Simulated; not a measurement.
# Ca4Mg8, a composed functional: a self-consistent calculation at fixed positions

Program: an electronic-structure code (development build), plane waves with its own PAW datasets. The cell is strained, with displaced atoms. It was generated, and needn't be a real material.

## Input

Lengths are in Å, energies in eV and positions fractional. Keys for the starting density, mixing and convergence are left out.

```yaml
crystal:
  lattice:
    - [3.149681, 5.473191, -0.034639]
    - [-3.062894, 5.423084, -0.014965]
    - [-0.031915, -0.04646, 10.188499]
  atoms:
    - { symbol: Ca, position: [0.349772, 0.315571, 0.043785] }
    - { symbol: Ca, position: [0.668731, 0.658429, 0.573262] }
    - { symbol: Ca, position: [0.338048, 0.320899, 0.434296] }
    - { symbol: Ca, position: [0.659107, 0.65829, 0.937255] }
    - { symbol: Mg, position: [0.015735, 0.995296, 0.985103] }
    - { symbol: Mg, position: [0.995039, 0.022151, 0.495067] }
    - { symbol: Mg, position: [0.822682, 0.813616, 0.245685] }
    - { symbol: Mg, position: [0.175891, 0.646322, 0.749672] }
    - { symbol: Mg, position: [0.31341, 0.835932, 0.24076] }
    - { symbol: Mg, position: [0.169605, 0.156142, 0.750251] }
    - { symbol: Mg, position: [0.842205, 0.327906, 0.252182] }
    - { symbol: Mg, position: [0.648185, 0.188435, 0.745571] }
kpoints:
  mp_grid: { grid: [4, 4, 2], shift: [0.5, 0.0, 0.0] }
magnetization:
  spin_polarized: false
scf:
  occupations: { method: fermi_dirac }
  lower_state_search: "off"
hamiltonian:
  pseudopotentials: { kind: paw }
  xc: { exchange: { slater: 0.3, rpw86: 0.7 }, correlation: lyp }
basis:
  ecutwfc: 420
```

## Result

- Free energy: -22615.9910 eV per cell, -1884.6659 eV per atom (its zero depends on the PAW datasets)
- Energy extrapolated to zero smearing: -22615.8529 eV per cell
- Valence electrons: 120
- k-points at the start of the run: 16
- Spin: not polarised

Electrons near each atom are the smooth valence density's integral over a sphere (radii in Å: Ca 1.40, Mg 1.40). The spheres may overlap, only waves up to 11 Å⁻¹ are summed, and the values aren't ionic charges.

| Atom | Electrons |
|---|---|
| Ca 1 | 8.38 |
| Ca 2 | 8.38 |
| Ca 3 | 8.38 |
| Ca 4 | 8.39 |
| Mg 5 | 8.89 |
| Mg 6 | 8.89 |
| Mg 7 | 8.87 |
| Mg 8 | 8.91 |
| Mg 9 | 8.89 |
| Mg 10 | 8.92 |
| Mg 11 | 8.89 |
| Mg 12 | 8.92 |

Long-wave Fourier components of the smooth valence density, as its integral over the cell times exp(-iG·r), in electrons:

| h k l | d, Å | Re | Im |
|---|---|---|---|
| 0 0 1 | 10.188 | 1.07 | 2.08 |
| 1 1 0 | 5.447 | 10.1 | -2.87 |
| 1 0 0 | 5.434 | 8.55 | -1.52 |
| 0 1 0 | 5.360 | 8.76 | -2.68 |
| 0 0 2 | 5.094 | -12.5 | 1.41 |
| 1 1 -1 | 4.822 | 5.55 | -1.10 |
| 1 0 -1 | 4.814 | -6.78 | 0.47 |
| 1 1 1 | 4.786 | -4.97 | 1.21 |
| 1 0 1 | 4.775 | 4.39 | -3.83 |
| 0 1 1 | 4.745 | 6.17 | 0.48 |
| 0 1 -1 | 4.742 | -5.53 | 3.77 |
| 1 1 -2 | 3.738 | 0.46 | -1.27 |
| 1 0 -2 | 3.735 | -3.71 | -2.29 |
| 1 1 2 | 3.704 | -1.74 | 1.09 |

This state isn't known to be the ground state.
